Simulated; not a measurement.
# ErS2Cs, r2SCAN: a self-consistent calculation at fixed positions

Program: an electronic-structure code (development build), plane waves with its own PAW datasets. The cell is a known structure type with other elements put in, then strained and with its atoms displaced. It was generated, and needn't be a real material.

## Input

Lengths are in Å, energies in eV and positions fractional. Keys for the starting density, mixing and convergence are left out.

```yaml
crystal:
  lattice:
    - [4.081635, 0.013801, 0.009626]
    - [-2.028866, 3.54248, 0.000989]
    - [0.010205, -2.353602, 7.742941]
  atoms:
    - { symbol: Er, position: [0.514685, 0.004158, 0.501268] }
    - { symbol: S, position: [0.22825, 0.44643, 0.692097] }
    - { symbol: S, position: [0.767559, 0.549471, 0.319934] }
    - { symbol: Cs, position: [0.985287, 0.986867, 0.999433] }
kpoints:
  mp_grid: { grid: [5, 5, 3], shift: [0.0, 0.5, 0.0] }
magnetization:
  spin_polarized: false
scf:
  occupations: { method: fermi_dirac }
  lower_state_search: standard
hamiltonian:
  pseudopotentials: { kind: paw }
  xc: r2scan
basis:
  ecutwfc: 500
```

## Result

- Free energy: -19601.8743 eV per cell, -4900.4686 eV per atom (its zero depends on the PAW datasets)
- Energy extrapolated to zero smearing: -19601.6913 eV per cell
- Valence electrons: 43
- k-points at the start of the run: 38
- Spin: not polarised

Electrons near each atom are the smooth valence density's integral over a sphere (radii in Å: Er 1.40, S 1.32, Cs 1.40). The spheres may overlap, only waves up to 11 Å⁻¹ are summed, and the values aren't ionic charges.

| Atom | Electrons |
|---|---|
| Er 1 | 19.87 |
| S 2 | 5.38 |
| S 3 | 5.39 |
| Cs 4 | 6.72 |

Long-wave Fourier components of the smooth valence density, as the integral over the cell of the density times exp(-iG·r), in electrons:

| h k l | d, Å | Re | Im |
|---|---|---|---|
| 0 0 1 | 7.747 | -17.1 | 0.35 |
| 0 0 2 | 3.873 | 15.7 | 0.17 |
| 1 0 0 | 3.511 | -11.0 | 1.84 |
| 0 1 -1 | 3.507 | -11.3 | 0.62 |
| 1 -1 0 | 3.487 | -10.4 | 1.08 |
| 0 1 0 | 3.398 | 13.1 | -0.18 |
| 1 0 -1 | 3.389 | 12.9 | -1.31 |
| 1 -1 1 | 3.378 | 12.8 | -0.87 |
| 1 0 1 | 3.036 | 22.3 | -1.29 |
| 0 1 -2 | 3.025 | 22.4 | 0.52 |
| 1 -1 -1 | 3.012 | 22.0 | -0.64 |
| 0 1 1 | 2.825 | -8.13 | 0.62 |
| 1 -1 2 | 2.813 | -8.57 | 0.98 |
| 1 0 -2 | 2.813 | -8.29 | 1.56 |

This state isn't known to be the ground state. Spin polarisation was switched off, and a magnetic state may lie much lower.
